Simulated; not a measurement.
# Eu8Ir2, PBEsol: a self-consistent calculation at fixed positions

Program: an electronic-structure code (development build), plane waves with its own PAW datasets. The cell is strained, with displaced atoms. It was generated, and needn't be a real material.

## Input

Lengths are in Å, energies in eV and positions fractional. Keys for the starting density, mixing and convergence are left out.

```yaml
crystal:
  lattice:
    - [-4.52571, 4.542871, 4.138215]
    - [4.575295, -4.532366, 4.180732]
    - [4.48918, 4.495837, -4.126786]
  atoms:
    - { symbol: Eu, position: [0.237186, 0.906833, 0.340119] }
    - { symbol: Eu, position: [0.662138, 0.871414, 0.190534] }
    - { symbol: Eu, position: [0.597441, 0.844081, 0.652632] }
    - { symbol: Eu, position: [0.708813, 0.523625, 0.880823] }
    - { symbol: Eu, position: [0.500146, 0.343202, 0.226742] }
    - { symbol: Eu, position: [0.035824, 0.732729, 0.689429] }
    - { symbol: Eu, position: [0.158277, 0.296397, 0.765361] }
    - { symbol: Eu, position: [0.080799, 0.389907, 0.34241] }
    - { symbol: Ir, position: [0.005578, 0.038296, 0.036036] }
    - { symbol: Ir, position: [0.783634, 0.258347, 0.52791] }
kpoints:
  mp_grid: { grid: [3, 3, 3], shift: [0.5, 0.0, 0.0] }
magnetization:
  spin_polarized: false
scf:
  occupations: { method: fermi_dirac }
  lower_state_search: "off"
hamiltonian:
  pseudopotentials: { kind: paw }
  xc: pbesol
basis:
  ecutwfc: 420
```

## Result

- Free energy: -92862.6964 eV per cell, -9286.2696 eV per atom (its zero depends on the PAW datasets)
- Energy extrapolated to zero smearing: -92859.3624 eV per cell
- Valence electrons: 170
- k-points at the start of the run: 14
- Spin: not polarised

Electrons near each atom are the smooth valence density's integral over a sphere (radii in Å: Eu 1.40, Ir 1.40). The spheres may overlap, only waves up to 11 Å⁻¹ are summed, and the values aren't ionic charges.

| Atom | Electrons |
|---|---|
| Eu 1 | 14.71 |
| Eu 2 | 14.78 |
| Eu 3 | 14.75 |
| Eu 4 | 14.75 |
| Eu 5 | 14.72 |
| Eu 6 | 14.76 |
| Eu 7 | 14.78 |
| Eu 8 | 14.86 |
| Ir 9 | 15.88 |
| Ir 10 | 15.91 |

Long-wave Fourier components of the smooth valence density, as its integral over the cell times exp(-iG·r), in electrons:

| h k l | d, Å | Re | Im |
|---|---|---|---|
| 1 -1 0 | 6.426 | 10.1 | 6.88 |
| 0 0 1 | 6.374 | -10.3 | -3.35 |
| 0 1 0 | 6.165 | 4.66 | -6.70 |
| 1 0 0 | 6.129 | 16.3 | 12.0 |
| 0 1 -1 | 6.113 | 14.4 | 16.4 |
| 1 0 -1 | 6.093 | 9.13 | -9.05 |
| 1 -1 -1 | 4.532 | 39.1 | -9.26 |
| 1 -1 1 | 4.519 | 40.6 | -5.69 |
| 1 1 -1 | 4.159 | -1.41 | 8.71 |
| 1 -2 0 | 3.666 | -6.90 | 18.1 |
| 1 -2 1 | 3.651 | 0.96 | 10.0 |
| 0 1 1 | 3.650 | -7.49 | -9.50 |
| 2 -1 0 | 3.643 | -10.9 | -0.14 |
| 1 0 1 | 3.639 | -9.03 | 17.0 |

This state isn't known to be the ground state.
